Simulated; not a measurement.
# Yb2Zn2Sn2, r2SCAN: a self-consistent calculation at fixed positions

Program: an electronic-structure code (development build), plane waves with its own PAW datasets. The cell is strained, with displaced atoms. It was generated, and needn't be a real material.

## Input

Lengths are in Å, energies in eV and positions fractional. Keys for the starting density, mixing and convergence are left out.

```yaml
crystal:
  lattice:
    - [2.392797, 4.125579, -0.029994]
    - [-2.34904, 4.100316, 0.006179]
    - [-0.05817, -0.02211, 7.694039]
  atoms:
    - { symbol: Yb, position: [0.010637, 0.009427, 0.230282] }
    - { symbol: Yb, position: [0.010989, 0.976331, 0.770901] }
    - { symbol: Zn, position: [0.340387, 0.344651, 0.058337] }
    - { symbol: Zn, position: [0.667177, 0.653211, 0.567001] }
    - { symbol: Sn, position: [0.275384, 0.332077, 0.471412] }
    - { symbol: Sn, position: [0.672594, 0.64822, 0.968614] }
kpoints:
  mp_grid: { grid: [4, 5, 3], shift: [0.5, 0.5, 0.5] }
magnetization:
  spin_polarized: false
scf:
  occupations: { method: gaussian, width: 0.2655 }
  lower_state_search: standard
hamiltonian:
  pseudopotentials: { kind: paw }
  xc: r2scan
basis:
  ecutwfc: 500
```

## Result

- Free energy: -46343.4101 eV per cell, -7723.9017 eV per atom (its zero depends on the PAW datasets)
- Energy extrapolated to zero smearing: -46343.3611 eV per cell
- Valence electrons: 100
- k-points at the start of the run: 30
- Spin: not polarised

Electrons near each atom are the smooth valence density's integral over a sphere (radii in Å: Yb 1.40, Zn 1.40, Sn 1.40). The spheres may overlap, only waves up to 11 Å⁻¹ are summed, and the values aren't ionic charges.

| Atom | Electrons |
|---|---|
| Yb 1 | 22.03 |
| Yb 2 | 22.03 |
| Zn 3 | 11.23 |
| Zn 4 | 11.19 |
| Sn 5 | 12.31 |
| Sn 6 | 12.38 |

Long-wave Fourier components of the smooth valence density, as its integral over the cell times exp(-iG·r), in electrons:

| h k l | d, Å | Re | Im |
|---|---|---|---|
| 0 0 1 | 7.693 | 5.85 | 0.76 |
| 1 0 0 | 4.127 | 21.6 | -3.46 |
| 1 1 0 | 4.113 | 17.5 | -3.63 |
| 0 1 0 | 4.089 | 15.7 | 0.93 |
| 0 0 2 | 3.847 | -4.28 | -5.98 |
| 1 0 -1 | 3.661 | 10.8 | 3.29 |
| 1 1 -1 | 3.635 | 2.53 | 0.97 |
| 0 1 1 | 3.626 | -8.97 | 0.92 |
| 1 1 1 | 3.619 | 13.6 | 1.61 |
| 1 0 1 | 3.612 | -8.09 | 1.74 |
| 0 1 -1 | 3.595 | 16.2 | 2.39 |
| 1 0 -2 | 2.837 | -41.9 | -3.50 |
| 1 1 -2 | 2.817 | -43.6 | -2.14 |
| 0 1 2 | 2.816 | -45.1 | 1.14 |

This state isn't known to be the ground state.
